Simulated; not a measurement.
# O6Se2Ag6N2, r2SCAN: a self-consistent calculation at fixed positions

Program: an electronic-structure code (development build), plane waves with its own PAW datasets. The cell is strained, with displaced atoms. It was generated, and needn't be a real material.

## Input

Lengths are in Å, energies in eV and positions fractional. Keys for the starting density, mixing and convergence are left out.

```yaml
crystal:
  lattice:
    - [4.321445, 2.565355, 3.678242]
    - [-4.384575, 2.41727, 3.844134]
    - [-0.159811, -4.945524, 3.737279]
  atoms:
    - { symbol: O, position: [0.189921, 0.140586, 0.867799] }
    - { symbol: O, position: [0.847167, 0.20544, 0.145038] }
    - { symbol: O, position: [0.138033, 0.844036, 0.182648] }
    - { symbol: O, position: [0.356815, 0.617956, 0.67459] }
    - { symbol: O, position: [0.661091, 0.70875, 0.31719] }
    - { symbol: O, position: [0.67705, 0.347954, 0.633676] }
    - { symbol: Se, position: [0.006324, 0.010407, 0.988519] }
    - { symbol: Se, position: [0.497746, 0.487321, 0.498274] }
    - { symbol: Ag, position: [0.003077, 0.828477, 0.510281] }
    - { symbol: Ag, position: [0.529792, 0.004887, 0.830658] }
    - { symbol: Ag, position: [0.851485, 0.513238, 0.98679] }
    - { symbol: Ag, position: [0.994725, 0.326367, 0.479521] }
    - { symbol: Ag, position: [0.342128, 0.468527, 0.026978] }
    - { symbol: Ag, position: [0.502642, 0.022133, 0.33668] }
    - { symbol: "N", position: [0.848829, 0.861709, 0.861254] }
    - { symbol: "N", position: [0.364945, 0.362986, 0.366565] }
kpoints:
  mp_grid: { grid: [3, 3, 3], shift: [0.0, 0.0, 0.0] }
magnetization:
  spin_polarized: false
scf:
  occupations: { method: fermi_dirac }
  lower_state_search: "off"
hamiltonian:
  pseudopotentials: { kind: paw }
  xc: r2scan
basis:
  ecutwfc: 500
```

## Result

- Free energy: -60743.3952 eV per cell, -3796.4622 eV per atom (its zero depends on the PAW datasets)
- Energy extrapolated to zero smearing: -60743.3929 eV per cell
- Valence electrons: 192
- k-points at the start of the run: 14
- Spin: not polarised

Electrons near each atom are the smooth valence density's integral over a sphere (radii in Å: O 0.95, Se 1.40, Ag 1.40, N 1.02). The spheres may overlap, only waves up to 11 Å⁻¹ are summed, and the values aren't ionic charges.

| Atom | Electrons |
|---|---|
| O 1 | 5.88 |
| O 2 | 5.62 |
| O 3 | 5.71 |
| O 4 | 5.79 |
| O 5 | 5.52 |
| O 6 | 5.88 |
| Se 7 | 17.65 |
| Se 8 | 18.34 |
| Ag 9 | 17.90 |
| Ag 10 | 17.95 |
| Ag 11 | 17.98 |
| Ag 12 | 17.90 |
| Ag 13 | 17.94 |
| Ag 14 | 17.93 |
| N 15 | 5.10 |
| N 16 | 5.58 |

Long-wave Fourier components of the smooth valence density, as its integral over the cell times exp(-iG·r), in electrons:

| h k l | d, Å | Re | Im |
|---|---|---|---|
| 0 1 0 | 6.288 | -0.19 | -7.30 |
| 1 0 0 | 6.224 | 0.67 | 3.19 |
| 0 0 1 | 6.181 | 0.05 | -2.72 |
| 0 1 1 | 4.594 | 4.87 | 1.26 |
| 1 1 0 | 4.503 | 4.19 | 6.78 |
| 1 0 1 | 4.401 | 5.48 | -0.59 |
| 1 0 -1 | 4.371 | 11.2 | -0.71 |
| 1 -1 0 | 4.349 | 7.83 | -2.45 |
| 0 1 -1 | 4.243 | 8.37 | -3.66 |
| 1 1 1 | 3.751 | -6.72 | -0.48 |
| 1 -1 -1 | 3.643 | 2.30 | 0.67 |
| 1 1 -1 | 3.537 | -4.52 | -2.41 |
| 1 -1 1 | 3.476 | 4.83 | 1.28 |
| 0 2 0 | 3.144 | 44.6 | 22.3 |

This state isn't known to be the ground state.
